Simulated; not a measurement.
# Cl2Ag5S3P, RPBE: a self-consistent calculation at fixed positions

Program: an electronic-structure code (development build), plane waves with its own PAW datasets. The cell is a crystal's, with a point defect. It was generated, and needn't be a real material.

## Input

Lengths are in Å, energies in eV and positions fractional. Keys for the starting density, mixing and convergence are left out.

```yaml
crystal:
  lattice:
    - [-7.063826, -0.014262, 0.236653]
    - [-0.199888, -0.104552, 6.374141]
    - [-0.08922, 5.256013, 3.093988]
  atoms:
    - { symbol: Cl, position: [0.501461, 0.298097, 0.64763] }
    - { symbol: Cl, position: [0.485417, 0.95466, 0.350128] }
    - { symbol: Ag, position: [0.779431, 0.700151, 0.40188] }
    - { symbol: Ag, position: [0.22564, 0.048248, 0.649253] }
    - { symbol: Ag, position: [0.255136, 0.643304, 0.36529] }
    - { symbol: Ag, position: [0.828458, 0.020149, 0.650541] }
    - { symbol: S, position: [0.967766, 0.152335, 0.280219] }
    - { symbol: Ag, position: [0.517648, 0.374559, 0.967636] }
    - { symbol: S, position: [0.7786, 0.668145, 0.994615] }
    - { symbol: S, position: [0.208585, 0.643814, 0.042727] }
    - { symbol: P, position: [0.007774, 0.459812, 0.004175] }
kpoints:
  mp_grid: { grid: [3, 3, 4], shift: [0.5, 0.5, 0.0] }
magnetization:
  spin_polarized: false
scf:
  occupations: { method: methfessel_paxton, width: 0.0552 }
  lower_state_search: "off"
hamiltonian:
  pseudopotentials: { kind: paw }
  xc: rpbe
basis:
  ecutwfc: 420
```

## Result

- Free energy: -43633.6217 eV per cell, -3966.6929 eV per atom (its zero depends on the PAW datasets)
- Energy extrapolated to zero smearing: -43633.6217 eV per cell
- Valence electrons: 132
- k-points at the start of the run: 19
- Spin: not polarised

Electrons near each atom are the smooth valence density's integral over a sphere (radii in Å: Cl 1.28, Ag 1.40, S 1.32, P 1.39). The spheres may overlap, only waves up to 11 Å⁻¹ are summed, and the values aren't ionic charges.

| Atom | Electrons |
|---|---|
| Cl 1 | 6.36 |
| Cl 2 | 6.29 |
| Ag 3 | 17.91 |
| Ag 4 | 17.97 |
| Ag 5 | 18.35 |
| Ag 6 | 18.34 |
| S 7 | 5.84 |
| Ag 8 | 18.08 |
| S 9 | 5.69 |
| S 10 | 6.05 |
| P 11 | 5.70 |

Long-wave Fourier components of the smooth valence density, as its integral over the cell times exp(-iG·r), in electrons:

| h k l | d, Å | Re | Im |
|---|---|---|---|
| 1 0 0 | 7.053 | -4.68 | 0.20 |
| 0 1 0 | 5.539 | 2.93 | 9.16 |
| 0 1 1 | 5.377 | -1.14 | 7.62 |
| 0 0 1 | 5.306 | -22.4 | 2.30 |
| 1 1 0 | 4.484 | 11.2 | 15.8 |
| 1 1 1 | 4.391 | 7.84 | 15.5 |
| 1 0 -1 | 4.245 | -10.1 | 1.38 |
| 1 -1 0 | 4.239 | 18.3 | -9.15 |
| 1 0 1 | 4.235 | -15.2 | 0.00 |
| 1 -1 -1 | 4.170 | -16.2 | -28.3 |
| 2 0 0 | 3.526 | -26.4 | 11.5 |
| 0 2 1 | 3.180 | -14.9 | 51.1 |
| 0 1 -1 | 3.137 | -45.1 | -38.6 |
| 2 1 0 | 3.056 | -17.2 | -25.9 |

This state isn't known to be the ground state.
